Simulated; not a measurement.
# Mn2, PBE: a self-consistent calculation at fixed positions

Program: an electronic-structure code (development build), plane waves with its own PAW datasets. The cell is a known structure type with other elements put in, at an estimated volume. It was generated, and needn't be a real material.

## Input

Lengths are in Å, energies in eV and positions fractional. Keys for the starting density, mixing and convergence are left out.

```yaml
crystal:
  lattice:
    - [3.05750974, 0.0, 0.0]
    - [0.0, 3.05750974, 0.0]
    - [0.0, 0.0, 3.05750974]
  atoms:
    - { symbol: Mn, position: [0.0, 0.0, 0.0], spin: 2.57, spin_axis: [0.0, 0.0, 1.0] }
    - { symbol: Mn, position: [0.5, 0.5, 0.5], spin: 2.57, spin_axis: [0.86603, 0.0, -0.5] }
kpoints:
  mp_grid: { grid: [6, 6, 6], shift: [0.5, 0.5, 0.5] }
magnetization:
  noncollinear: true
  spin_orbit: false
scf:
  occupations: { method: fermi_dirac, width: 0.0336 }
hamiltonian:
  pseudopotentials: { kind: paw }
  xc: pbe
basis:
  ecutwfc: 420
```

## Result

The moments were held by a constraint that the input above leaves out: spin_locking {"lock_directions": true}.

- Free energy: -7797.0805 eV per cell, -3898.5402 eV per atom (its zero depends on the PAW datasets)
- Energy extrapolated to zero smearing: -7797.0701 eV per cell
- Valence electrons: 30
- k-points at the start of the run: 10
- Spin: spinor wavefunctions
- Total spin moment of the cell: about (2.6, 0.0, 1.5) μB

Electrons near each atom are the smooth valence density's integral over a sphere (radii in Å: Mn 1.40). The spheres may overlap, only waves up to 11 Å⁻¹ are summed, and the values aren't ionic charges. The spin moments are the program's own, under a smooth weight round each atom that overlaps its neighbours', so an atom can show some of a neighbour's spin and they needn't add up to the total.

| Atom | Electrons | Spin moment (x, y, z), μB |
|---|---|---|
| Mn 1 | 14.41 | 0.03, 0.00, 2.79 |
| Mn 2 | 14.41 | 2.43, 0.00, -1.37 |

Long-wave Fourier components of the smooth valence density, as its integral over the cell times exp(-iG·r), in electrons:

| h k l | d, Å | Re | Im |
|---|---|---|---|
| 0 1 1 | 2.162 | 16.1 | 0.00 |
| 0 1 -1 | 2.162 | 16.1 | 0.00 |
| 1 0 1 | 2.162 | 16.1 | 0.00 |
| 1 0 -1 | 2.162 | 16.1 | 0.00 |
| 1 1 0 | 2.162 | 16.1 | 0.00 |
| 1 -1 0 | 2.162 | 16.1 | 0.00 |
| 0 0 2 | 1.529 | 10.8 | 0.00 |
| 0 2 0 | 1.529 | 10.8 | 0.00 |
| 2 0 0 | 1.529 | 10.8 | 0.00 |
| 1 1 2 | 1.248 | 7.46 | 0.00 |
| 1 1 -2 | 1.248 | 7.46 | 0.00 |
| 1 2 1 | 1.248 | 7.46 | 0.00 |
| 1 2 -1 | 1.248 | 7.46 | 0.00 |
| 1 -2 1 | 1.248 | 7.46 | 0.00 |
